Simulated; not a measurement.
# SnTi2, PBE: a self-consistent calculation at fixed positions

Program: an electronic-structure code (development build), plane waves with its own PAW datasets. The cell is a known structure type with other elements put in, at an estimated volume. It was generated, and needn't be a real material.

## Input

Lengths are in Å, energies in eV and positions fractional. Keys for the starting density, mixing and convergence are left out.

```yaml
crystal:
  lattice:
    - [0.0, 2.877952, 2.877952]
    - [2.877952, 0.0, 2.877952]
    - [2.877952, 2.877952, 0.0]
  atoms:
    - { symbol: Sn, position: [0.0, 0.0, 0.0] }
    - { symbol: Ti, position: [0.25, 0.25, 0.25] }
    - { symbol: Ti, position: [0.75, 0.75, 0.75] }
kpoints:
  mp_grid: { grid: [5, 5, 5], shift: [0.0, 0.0, 0.0] }
magnetization:
  spin_polarized: false
scf:
  occupations: { method: fermi_dirac }
  lower_state_search: "off"
hamiltonian:
  pseudopotentials: { kind: paw }
  xc: pbe
basis:
  ecutwfc: 420
```

## Result

- Free energy: -11020.7026 eV per cell, -3673.5675 eV per atom (its zero depends on the PAW datasets)
- Energy extrapolated to zero smearing: -11020.6628 eV per cell
- Valence electrons: 38
- k-points at the start of the run: 10
- Spin: not polarised

Electrons near each atom are the smooth valence density's integral over a sphere (radii in Å: Sn 1.40, Ti 1.40). The spheres may overlap, only waves up to 11 Å⁻¹ are summed, and the values aren't ionic charges.

| Atom | Electrons |
|---|---|
| Sn 1 | 13.32 |
| Ti 2 | 11.46 |
| Ti 3 | 11.46 |

Long-wave Fourier components of the smooth valence density, as its integral over the cell times exp(-iG·r), in electrons:

| h k l | d, Å | Re | Im |
|---|---|---|---|
| 0 0 1 | 3.323 | 8.90 | 0.00 |
| 0 1 0 | 3.323 | 8.90 | 0.00 |
| 1 0 0 | 3.323 | 8.90 | 0.00 |
| 1 1 1 | 3.323 | 8.90 | 0.00 |
| 0 1 1 | 2.878 | -6.26 | 0.00 |
| 1 0 1 | 2.878 | -6.26 | 0.00 |
| 1 1 0 | 2.878 | -6.26 | 0.00 |
| 0 1 -1 | 2.035 | 15.2 | 0.00 |
| 1 0 -1 | 2.035 | 15.2 | 0.00 |
| 1 1 2 | 2.035 | 15.2 | 0.00 |
| 1 2 1 | 2.035 | 15.2 | 0.00 |
| 1 -1 0 | 2.035 | 15.2 | 0.00 |
| 2 1 1 | 2.035 | 15.2 | 0.00 |
| 0 1 2 | 1.736 | 4.08 | 0.00 |

This state isn't known to be the ground state.
